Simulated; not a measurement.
# Tb4Na4O8, r2SCAN: a self-consistent calculation at fixed positions

Program: an electronic-structure code (development build), plane waves with its own PAW datasets. The cell is a known structure type with other elements put in, at an estimated volume. It was generated, and needn't be a real material.

## Input

Lengths are in Å, energies in eV and positions fractional. Keys for the starting density, mixing and convergence are left out.

```yaml
crystal:
  lattice:
    - [-0.070136, 6.627388, 3.327995]
    - [4.953203, 0.0, 3.327995]
    - [5.093475, 0.0, -3.327995]
  atoms:
    - { symbol: Tb, position: [0.624, 0.688, 0.062] }
    - { symbol: Tb, position: [0.376, 0.312, 0.938] }
    - { symbol: Na, position: [0.124, 0.438, 0.312] }
    - { symbol: Na, position: [0.876, 0.562, 0.688] }
    - { symbol: Tb, position: [0.092, 0.954, 0.796] }
    - { symbol: Tb, position: [0.908, 0.046, 0.204] }
    - { symbol: O, position: [0.624, 0.938, 0.272] }
    - { symbol: O, position: [0.624, 0.438, 0.852] }
    - { symbol: O, position: [0.376, 0.062, 0.728] }
    - { symbol: O, position: [0.376, 0.562, 0.148] }
    - { symbol: Na, position: [0.624, 0.188, 0.562] }
    - { symbol: Na, position: [0.376, 0.812, 0.438] }
    - { symbol: O, position: [0.125, 0.1685, 0.0435] }
    - { symbol: O, position: [0.125, 0.7065, 0.5815] }
    - { symbol: O, position: [0.875, 0.8315, 0.9565] }
    - { symbol: O, position: [0.875, 0.2935, 0.4185] }
kpoints:
  mp_grid: { grid: [3, 4, 4], shift: [0.0, 0.0, 0.0] }
magnetization:
  spin_polarized: false
scf:
  occupations: { method: fermi_dirac }
hamiltonian:
  pseudopotentials: { kind: paw }
  xc: r2scan
basis:
  ecutwfc: 500
```

## Result

- Free energy: -50333.6852 eV per cell, -3145.8553 eV per atom (its zero depends on the PAW datasets)
- Energy extrapolated to zero smearing: -50333.6825 eV per cell
- Valence electrons: 160
- k-points at the start of the run: 26 (the crystal's symmetry wasn't imposed)
- Spin: not polarised

Electrons near each atom are the smooth valence density's integral over a sphere (radii in Å: Tb 1.40, Na 1.40, O 0.95). The spheres may overlap, only waves up to 11 Å⁻¹ are summed, and the values aren't ionic charges.

| Atom | Electrons |
|---|---|
| Tb 1 | 16.94 |
| Tb 2 | 16.94 |
| Na 3 | 8.42 |
| Na 4 | 8.42 |
| Tb 5 | 16.95 |
| Tb 6 | 16.95 |
| O 7 | 5.69 |
| O 8 | 5.69 |
| O 9 | 5.69 |
| O 10 | 5.69 |
| Na 11 | 8.41 |
| Na 12 | 8.41 |
| O 13 | 5.73 |
| O 14 | 5.73 |
| O 15 | 5.73 |
| O 16 | 5.73 |

Long-wave Fourier components of the smooth valence density, as the integral over the cell of the density times exp(-iG·r), in electrons:

| h k l | d, Å | Re | Im |
|---|---|---|---|
| 1 0 0 | 6.627 | 4.01 | 0.00 |
| 0 0 1 | 5.161 | 23.1 | 0.00 |
| 1 0 -1 | 5.161 | -23.1 | 0.00 |
| 0 1 0 | 5.076 | 11.7 | 0.00 |
| 1 1 0 | 5.076 | 11.7 | 0.00 |
| 1 1 1 | 4.003 | -4.42 | 0.01 |
| 1 -1 -1 | 4.003 | 4.42 | 0.01 |
| 1 0 1 | 3.469 | 2.27 | 0.02 |
| 2 0 -1 | 3.469 | -2.27 | 0.02 |
| 1 -1 0 | 3.443 | 22.3 | 0.01 |
| 2 1 0 | 3.443 | 22.3 | -0.01 |
| 2 0 0 | 3.314 | 10.9 | 0.00 |
| 0 1 -1 | 2.974 | -3.11 | 0.00 |
| 2 1 -1 | 2.974 | 3.11 | 0.00 |

This state isn't known to be the ground state. Spin polarisation was switched off, and a magnetic state may lie much lower.
